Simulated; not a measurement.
# Te2OsSc6, PBE with spin-orbit coupling: a self-consistent calculation at fixed positions

Program: an electronic-structure code (development build), plane waves with its own PAW datasets. The cell matches entry 4344168 of the Crystallography Open Database, at 1.004 times its volume per atom.

## Input

Lengths are in Å, energies in eV and positions fractional. Keys for the starting density, mixing and convergence are left out.

```yaml
crystal:
  lattice:
    - [7.638459, 0.0, 0.0]
    - [-3.81923, 6.615104, 0.0]
    - [0.0, 0.0, 3.869806]
  atoms:
    - { symbol: Te, position: [0.3333, 0.6667, 0.0] }
    - { symbol: Te, position: [0.6667, 0.3333, 0.0] }
    - { symbol: Os, position: [0.0, 0.0, 0.5] }
    - { symbol: Sc, position: [0.6126, 0.0, 0.5] }
    - { symbol: Sc, position: [0.3874, 0.3874, 0.5] }
    - { symbol: Sc, position: [0.0, 0.6126, 0.5] }
    - { symbol: Sc, position: [0.2386, 0.0, 0.0] }
    - { symbol: Sc, position: [0.7614, 0.7614, 0.0] }
    - { symbol: Sc, position: [0.0, 0.2386, 0.0] }
kpoints:
  mp_grid: { grid: [3, 3, 5], shift: [0.0, 0.0, 0.5] }
magnetization:
  noncollinear: true
  spin_orbit: true
scf:
  occupations: { method: fermi_dirac }
hamiltonian:
  pseudopotentials: { kind: paw_fr }
  xc: pbe
basis:
  ecutwfc: 420
```

## Result

- Free energy: -38200.7937 eV per cell, -4244.5326 eV per atom (its zero depends on the PAW datasets)
- Energy extrapolated to zero smearing: -38200.6563 eV per cell
- Valence electrons: 114
- k-points at the start of the run: 12
- Spin: spinor wavefunctions, with every site's spin moment under 0.01 μB

Electrons near each atom are the smooth valence density's integral over a sphere (radii in Å: Te 1.40, Os 1.40, Sc 1.40). The spheres may overlap, only waves up to 11 Å⁻¹ are summed, and the values aren't ionic charges.

| Atom | Electrons |
|---|---|
| Te 1 | 14.29 |
| Te 2 | 14.29 |
| Os 3 | 14.97 |
| Sc 4 | 9.52 |
| Sc 5 | 9.52 |
| Sc 6 | 9.52 |
| Sc 7 | 9.73 |
| Sc 8 | 9.73 |
| Sc 9 | 9.73 |

Long-wave Fourier components of the smooth valence density, as its integral over the cell times exp(-iG·r), in electrons:

| h k l | d, Å | Re | Im |
|---|---|---|---|
| 0 1 0 | 6.615 | 6.23 | 0.00 |
| 1 0 0 | 6.615 | 6.23 | 0.00 |
| 1 -1 0 | 6.615 | 6.21 | 0.00 |
| 0 0 1 | 3.870 | 11.2 | 0.00 |
| 1 1 0 | 3.819 | 16.9 | 3.26 |
| 1 -2 0 | 3.819 | 16.9 | 3.26 |
| 2 -1 0 | 3.819 | 16.9 | -3.26 |
| 0 1 1 | 3.340 | -8.86 | 0.00 |
| 0 1 -1 | 3.340 | -8.86 | 0.00 |
| 1 0 1 | 3.340 | -8.86 | 0.00 |
| 1 0 -1 | 3.340 | -8.86 | 0.00 |
| 1 -1 1 | 3.340 | -8.88 | 0.00 |
| 1 -1 -1 | 3.340 | -8.88 | 0.00 |
| 0 2 0 | 3.308 | 1.92 | 0.00 |

This state isn't known to be the ground state.
